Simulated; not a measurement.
# As2B2Nb2P, PBE with spin-orbit coupling: a self-consistent calculation at fixed positions

Program: an electronic-structure code (development build), plane waves with its own PAW datasets. The cell is a crystal's, with a point defect. It was generated, and needn't be a real material.

## Input

Lengths are in Å, energies in eV and positions fractional. Keys for the starting density, mixing and convergence are left out.

```yaml
crystal:
  lattice:
    - [3.627525, -0.081337, -0.080018]
    - [-0.081337, 3.606258, -0.011825]
    - [-0.181069, -0.026759, 7.784303]
  atoms:
    - { symbol: As, position: [0.254399, 0.255966, 0.616807] }
    - { symbol: As, position: [0.766462, 0.74891, 0.372011] }
    - { symbol: B, position: [0.745256, 0.2387, 0.996984] }
    - { symbol: B, position: [0.258834, 0.78294, 0.983499] }
    - { symbol: Nb, position: [0.239474, 0.289666, 0.241], spin: 1, spin_axis: [-0.02325, -0.00344, 0.99972] }
    - { symbol: Nb, position: [0.740538, 0.752789, 0.742548], spin: -1, spin_axis: [-0.02325, -0.00344, 0.99972] }
    - { symbol: P, position: [0.734176, 0.729043, 0.02424] }
kpoints:
  mp_grid: { grid: [5, 5, 3], shift: [0.5, 0.0, 0.0] }
magnetization:
  noncollinear: true
  spin_orbit: true
scf:
  occupations: { method: cold, width: 0.0436 }
hamiltonian:
  pseudopotentials: { kind: paw_fr }
  xc: pbe
basis:
  ecutwfc: 420
```

## Result

- Free energy: -19884.2310 eV per cell, -2840.6044 eV per atom (its zero depends on the PAW datasets)
- Energy extrapolated to zero smearing: -19884.2310 eV per cell
- Valence electrons: 67
- k-points at the start of the run: 75
- Spin: spinor wavefunctions, with every site's spin moment under 0.01 μB

Electrons near each atom are the smooth valence density's integral over a sphere (radii in Å: As 1.40, B 1.15, Nb 1.40, P 1.39). The spheres may overlap, only waves up to 11 Å⁻¹ are summed, and the values aren't ionic charges.

| Atom | Electrons |
|---|---|
| As 1 | 14.16 |
| As 2 | 14.20 |
| B 3 | 3.21 |
| B 4 | 3.13 |
| Nb 5 | 11.25 |
| Nb 6 | 11.53 |
| P 7 | 6.34 |

Long-wave Fourier components of the smooth valence density, as its integral over the cell times exp(-iG·r), in electrons:

| h k l | d, Å | Re | Im |
|---|---|---|---|
| 0 0 1 | 7.778 | -10.4 | -0.98 |
| 0 0 2 | 3.889 | -9.91 | -2.00 |
| 1 0 0 | 3.622 | 0.48 | 2.44 |
| 0 1 0 | 3.603 | -2.23 | 2.69 |
| 1 0 -1 | 3.342 | -1.12 | 3.95 |
| 0 1 -1 | 3.280 | 0.05 | 0.00 |
| 0 1 1 | 3.259 | 0.73 | 3.64 |
| 1 0 1 | 3.228 | -0.38 | -0.01 |
| 1 0 -2 | 2.713 | 17.8 | -1.19 |
| 0 1 -2 | 2.654 | 19.8 | -0.78 |
| 0 1 2 | 2.632 | -16.8 | 0.21 |
| 1 -1 0 | 2.614 | 28.4 | 1.22 |
| 0 0 3 | 2.593 | 15.1 | 1.06 |
| 1 0 2 | 2.592 | -18.0 | 1.15 |

This state isn't known to be the ground state.
